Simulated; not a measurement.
# Bi2S9SrTa2, PBE: a self-consistent calculation at fixed positions

Program: an electronic-structure code (development build), plane waves with its own PAW datasets. The cell is disordered. It was generated, and needn't be a real material.

## Input

Lengths are in Å, energies in eV and positions fractional. Keys for the starting density, mixing and convergence are left out.

```yaml
crystal:
  lattice:
    - [6.109648, -0.50285, 1.301478]
    - [0.368462, 7.579717, -0.945254]
    - [-0.377577, -0.618227, 7.154475]
  atoms:
    - { symbol: Bi, position: [0.71923, 0.298541, 0.739552] }
    - { symbol: Bi, position: [0.50537, 0.789821, 0.275514] }
    - { symbol: S, position: [0.881881, 0.640544, 0.694796] }
    - { symbol: S, position: [0.558317, 0.808298, 0.661017] }
    - { symbol: S, position: [0.206739, 0.928532, 0.606895] }
    - { symbol: Sr, position: [0.252352, 0.362258, 0.039491] }
    - { symbol: S, position: [0.276541, 0.552632, 0.579608] }
    - { symbol: S, position: [0.464097, 0.158873, 0.445881] }
    - { symbol: S, position: [0.942321, 0.71595, 0.364209] }
    - { symbol: S, position: [0.790554, 0.516615, 0.086843] }
    - { symbol: S, position: [0.675458, 0.460517, 0.426468] }
    - { symbol: S, position: [0.84819, 0.985145, 0.837379] }
    - { symbol: Ta, position: [0.994198, 0.101386, 0.357171] }
    - { symbol: Ta, position: [0.182054, 0.796573, 0.96681] }
kpoints:
  mp_grid: { grid: [3, 3, 3], shift: [0.5, 0.0, 0.0] }
magnetization:
  spin_polarized: false
scf:
  occupations: { method: fermi_dirac }
  lower_state_search: "off"
hamiltonian:
  pseudopotentials: { kind: paw }
  xc: pbe
basis:
  ecutwfc: 420
```

## Result

- Free energy: -56310.4800 eV per cell, -4022.1771 eV per atom (its zero depends on the PAW datasets)
- Energy extrapolated to zero smearing: -56310.2667 eV per cell
- Valence electrons: 120
- k-points at the start of the run: 14
- Spin: not polarised

Electrons near each atom are the smooth valence density's integral over a sphere (radii in Å: Bi 1.40, S 1.32, Sr 1.40, Ta 1.40). The spheres may overlap, only waves up to 11 Å⁻¹ are summed, and the values aren't ionic charges.

| Atom | Electrons |
|---|---|
| Bi 1 | 12.81 |
| Bi 2 | 12.70 |
| S 3 | 5.20 |
| S 4 | 5.18 |
| S 5 | 5.19 |
| Sr 6 | 7.97 |
| S 7 | 5.10 |
| S 8 | 5.12 |
| S 9 | 5.16 |
| S 10 | 5.24 |
| S 11 | 5.18 |
| S 12 | 5.13 |
| Ta 13 | 10.65 |
| Ta 14 | 10.66 |

Long-wave Fourier components of the smooth valence density, as its integral over the cell times exp(-iG·r), in electrons:

| h k l | d, Å | Re | Im |
|---|---|---|---|
| 0 1 0 | 7.473 | 1.25 | 11.2 |
| 0 0 1 | 6.946 | -9.66 | 0.38 |
| 1 0 0 | 6.182 | 1.35 | 4.78 |
| 0 1 -1 | 5.702 | -13.0 | 6.63 |
| 1 0 1 | 5.017 | -2.21 | -6.17 |
| 1 -1 0 | 4.823 | -5.76 | -3.87 |
| 1 1 0 | 4.706 | 15.9 | -10.5 |
| 0 1 1 | 4.637 | 1.75 | -0.99 |
| 1 -1 1 | 4.532 | 9.09 | -13.7 |
| 1 0 -1 | 4.301 | 13.0 | -11.3 |
| 1 1 -1 | 3.917 | 11.8 | -3.86 |
| 1 1 1 | 3.875 | -11.9 | 17.0 |
| 0 2 0 | 3.737 | -14.4 | 8.93 |
| 0 2 -1 | 3.613 | 4.04 | 14.8 |

This state isn't known to be the ground state.
